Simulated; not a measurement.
# Br2Li2O4H8, a composed functional: a self-consistent calculation at fixed positions

Program: an electronic-structure code (development build), plane waves with its own PAW datasets. The cell is strained, with displaced atoms. It was generated, and needn't be a real material.

## Input

Lengths are in Å, energies in eV and positions fractional. Keys for the starting density, mixing and convergence are left out.

```yaml
crystal:
  lattice:
    - [5.386401, 0.108205, 0.038226]
    - [2.807967, 5.963852, -0.052182]
    - [0.997898, 2.703231, 5.697007]
  atoms:
    - { symbol: Br, position: [0.252995, 0.124388, 0.2316] }
    - { symbol: Br, position: [0.747606, 0.88336, 0.762699] }
    - { symbol: Li, position: [0.303338, 0.378866, 0.485218] }
    - { symbol: Li, position: [0.695992, 0.618731, 0.517553] }
    - { symbol: O, position: [0.978484, 0.718943, 0.300726] }
    - { symbol: O, position: [0.005248, 0.281765, 0.704492] }
    - { symbol: O, position: [0.615534, 0.476564, 0.298457] }
    - { symbol: O, position: [0.3823, 0.518283, 0.710915] }
    - { symbol: H, position: [0.981384, 0.862851, 0.314064] }
    - { symbol: H, position: [0.01846, 0.136627, 0.686006] }
    - { symbol: H, position: [0.804405, 0.373029, 0.302232] }
    - { symbol: H, position: [0.196209, 0.619623, 0.702277] }
    - { symbol: H, position: [0.584422, 0.623504, 0.140311] }
    - { symbol: H, position: [0.422711, 0.37181, 0.866388] }
    - { symbol: H, position: [0.97046, 0.78282, 0.128527] }
    - { symbol: H, position: [0.035653, 0.221952, 0.868057] }
kpoints:
  mp_grid: { grid: [4, 4, 3], shift: [0.0, 0.5, 0.5] }
magnetization:
  spin_polarized: false
scf:
  occupations: { method: fermi_dirac }
  lower_state_search: "off"
hamiltonian:
  pseudopotentials: { kind: paw }
  xc: { exchange: pbe, correlation: vwn5 }
basis:
  ecutwfc: 420
```

## Result

- Free energy: -8503.1238 eV per cell, -531.4452 eV per atom (its zero depends on the PAW datasets)
- Energy extrapolated to zero smearing: -8503.1238 eV per cell
- Valence electrons: 52
- k-points at the start of the run: 24
- Spin: not polarised

Electrons near each atom are the smooth valence density's integral over a sphere (radii in Å: Br 1.40, Li 1.40, O 0.95, H 0.66). The spheres may overlap, only waves up to 11 Å⁻¹ are summed, and the values aren't ionic charges.

| Atom | Electrons |
|---|---|
| Br 1 | 6.13 |
| Br 2 | 6.13 |
| Li 3 | 2.97 |
| Li 4 | 3.05 |
| O 5 | 6.00 |
| O 6 | 6.04 |
| O 7 | 6.02 |
| O 8 | 6.05 |
| H 9 | 0.98 |
| H 10 | 1.00 |
| H 11 | 1.14 |
| H 12 | 1.19 |
| H 13 | 0.93 |
| H 14 | 0.96 |
| H 15 | 1.00 |
| H 16 | 1.09 |

Long-wave Fourier components of the smooth valence density, as its integral over the cell times exp(-iG·r), in electrons:

| h k l | d, Å | Re | Im |
|---|---|---|---|
| 0 0 1 | 5.722 | -9.21 | 0.21 |
| 0 1 0 | 5.373 | -9.72 | -0.44 |
| 0 1 1 | 5.119 | 10.5 | -0.21 |
| 1 0 0 | 4.825 | 2.95 | 0.51 |
| 1 1 0 | 4.691 | -1.20 | 0.24 |
| 1 1 1 | 4.417 | -3.27 | 0.47 |
| 1 0 -1 | 3.748 | -0.74 | -0.59 |
| 1 0 1 | 3.633 | 0.82 | -0.41 |
| 0 1 -1 | 3.293 | 1.88 | -0.09 |
| 1 2 1 | 3.228 | 2.28 | 0.02 |
| 1 1 -1 | 3.151 | 0.34 | -0.45 |
| 0 1 2 | 3.119 | -0.96 | -0.28 |
| 1 -1 0 | 3.019 | 13.4 | -0.03 |
| 1 -1 -1 | 3.002 | 17.6 | 0.71 |

This state isn't known to be the ground state.
